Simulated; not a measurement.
# O4I2Bi2Ba2, BLYP: a self-consistent calculation at fixed positions

Program: an electronic-structure code (development build), plane waves with its own PAW datasets. The cell is a slab in vacuum. It was generated, and needn't be a real material.

## Input

Lengths are in Å, energies in eV and positions fractional. Keys for the starting density, mixing and convergence are left out.

```yaml
crystal:
  lattice:
    - [6.045546, 0.0, 0.0]
    - [-0.018349, -5.829065, 0.0]
    - [0.0, 0.0, 21.91879145]
  atoms:
    - { symbol: O, position: [0.427193, 0.009769, 0.45596346] }
    - { symbol: O, position: [0.955019, 0.509324, 0.45745195] }
    - { symbol: O, position: [0.950468, 0.032211, 0.46112256] }
    - { symbol: O, position: [0.418341, 0.514992, 0.46165822] }
    - { symbol: I, position: [0.182655, 0.761171, 0.6122049] }
    - { symbol: I, position: [0.656302, 0.275549, 0.60757355] }
    - { symbol: Bi, position: [0.180774, 0.768192, 0.41609513] }
    - { symbol: Bi, position: [0.174772, 0.252607, 0.50435203] }
    - { symbol: Ba, position: [0.674481, 0.750886, 0.52322996] }
    - { symbol: Ba, position: [0.655983, 0.253252, 0.3877951] }
kpoints:
  mp_grid: { grid: [3, 3, 1], shift: [0.0, 0.0, 0.0] }
magnetization:
  spin_polarized: false
scf:
  occupations: { method: cold, width: 0.0709 }
  lower_state_search: "off"
hamiltonian:
  pseudopotentials: { kind: paw }
  xc: blyp
efield:
  axis: 3
  dipole_correction: true
basis:
  ecutwfc: 420
```

## Result

- Free energy: -54131.5760 eV per cell, -5413.1576 eV per atom (its zero depends on the PAW datasets)
- Energy extrapolated to zero smearing: -54131.5720 eV per cell
- Valence electrons: 108
- k-points at the start of the run: 5
- Spin: not polarised

Electrons near each atom are the smooth valence density's integral over a sphere (radii in Å: O 0.95, I 1.40, Bi 1.40, Ba 1.40). The spheres may overlap, only waves up to 11 Å⁻¹ are summed, and the values aren't ionic charges.

| Atom | Electrons |
|---|---|
| O 1 | 5.66 |
| O 2 | 5.64 |
| O 3 | 5.67 |
| O 4 | 5.64 |
| I 5 | 15.08 |
| I 6 | 15.09 |
| Bi 7 | 12.76 |
| Bi 8 | 12.75 |
| Ba 9 | 7.44 |
| Ba 10 | 7.37 |

Long-wave Fourier components of the smooth valence density, as the integral over the cell of the density times exp(-iG·r), in electrons:

| h k l | d, Å | Re | Im |
|---|---|---|---|
| 0 0 1 | 21.919 | -93.7 | 3.62 |
| 0 0 2 | 10.959 | 58.0 | -2.70 |
| 0 0 3 | 7.306 | -18.0 | -4.68 |
| 1 0 0 | 6.045 | 2.09 | -12.8 |
| 0 1 0 | 5.829 | -0.34 | -0.36 |
| 1 0 1 | 5.828 | -4.59 | 10.3 |
| 1 0 -1 | 5.828 | -0.81 | 13.8 |
| 0 1 1 | 5.633 | 0.57 | -0.69 |
| 0 1 -1 | 5.633 | -0.07 | 2.16 |
| 0 0 4 | 5.480 | -10.0 | 16.1 |
| 1 0 2 | 5.293 | 8.69 | -6.53 |
| 1 0 -2 | 5.293 | -0.59 | -13.5 |
| 0 1 2 | 5.146 | -1.75 | 0.37 |
| 0 1 -2 | 5.146 | 1.67 | -4.22 |

This state isn't known to be the ground state.
